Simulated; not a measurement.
# CoN, r2SCAN +U: a self-consistent calculation at fixed positions

Program: an electronic-structure code (development build), plane waves with its own PAW datasets. The cell is a known structure type with other elements put in, at an estimated volume. It was generated, and needn't be a real material.

## Input

Lengths are in Å, energies in eV and positions fractional. Keys for the starting density, mixing and convergence are left out.

```yaml
crystal:
  lattice:
    - [0.0, 2.16799829, 2.16799829]
    - [2.16799829, 0.0, 2.16799829]
    - [2.16799829, 2.16799829, 0.0]
  atoms:
    - { symbol: Co, position: [0.0, 0.0, 0.0], spin: 4.0 }
    - { symbol: "N", position: [0.25, 0.25, 0.25] }
kpoints:
  mp_grid: { grid: [7, 7, 7], shift: [0.0, 0.0, 0.0] }
magnetization:
  spin_polarized: true
scf:
  occupations: { method: gaussian, width: 0.011 }
hamiltonian:
  pseudopotentials: { kind: paw }
  xc: r2scan
  hubbard:
    projectors: all-electron-ortho-atomic
    sites: [{ species: Co, l: d, u_eff: 6.58 }]
basis:
  ecutwfc: 500
```

## Result

- Free energy: -5512.9181 eV per cell, -2756.4590 eV per atom (its zero depends on the PAW datasets)
- Energy extrapolated to zero smearing: -5512.9180 eV per cell
- Valence electrons: 22
- k-points at the start of the run: 20
- Spin: collinear
- Total spin moment of the cell: about 2.0 μB

Electrons near each atom are the smooth valence density's integral over a sphere (radii in Å: Co 1.39, N 1.02). The spheres may overlap, only waves up to 11 Å⁻¹ are summed, and the values aren't ionic charges. The spin moments are the program's own, from other spheres that don't overlap.

| Atom | Electrons | Spin moment, μB |
|---|---|---|
| Co 1 | 17.51 | 2.16 |
| N 2 | 5.05 | -0.42 |

Eigenvalues of the Hubbard occupation matrices (spin up; spin down):

- Co 1 3d: 0.95 0.95 0.95 0.98 0.98; 0.14 0.14 0.14 0.99 0.99

Long-wave Fourier components of the smooth valence density, as its integral over the cell times exp(-iG·r), in electrons:

| h k l | d, Å | Re | Im |
|---|---|---|---|
| 0 0 1 | 2.503 | 11.2 | -2.94 |
| 0 1 0 | 2.503 | 11.2 | -2.94 |
| 1 0 0 | 2.503 | 11.2 | -2.94 |
| 1 1 1 | 2.503 | 11.2 | 2.94 |
| 0 1 1 | 2.168 | 7.88 | 0.00 |
| 1 0 1 | 2.168 | 7.88 | 0.00 |
| 1 1 0 | 2.168 | 7.88 | 0.00 |
| 0 1 -1 | 1.533 | 8.39 | 0.00 |
| 1 0 -1 | 1.533 | 8.39 | 0.00 |
| 1 1 2 | 1.533 | 8.39 | 0.00 |
| 1 2 1 | 1.533 | 8.39 | 0.00 |
| 1 -1 0 | 1.533 | 8.39 | 0.00 |
| 2 1 1 | 1.533 | 8.39 | 0.00 |
| 0 1 2 | 1.307 | 5.88 | 0.62 |

This state isn't known to be the ground state.
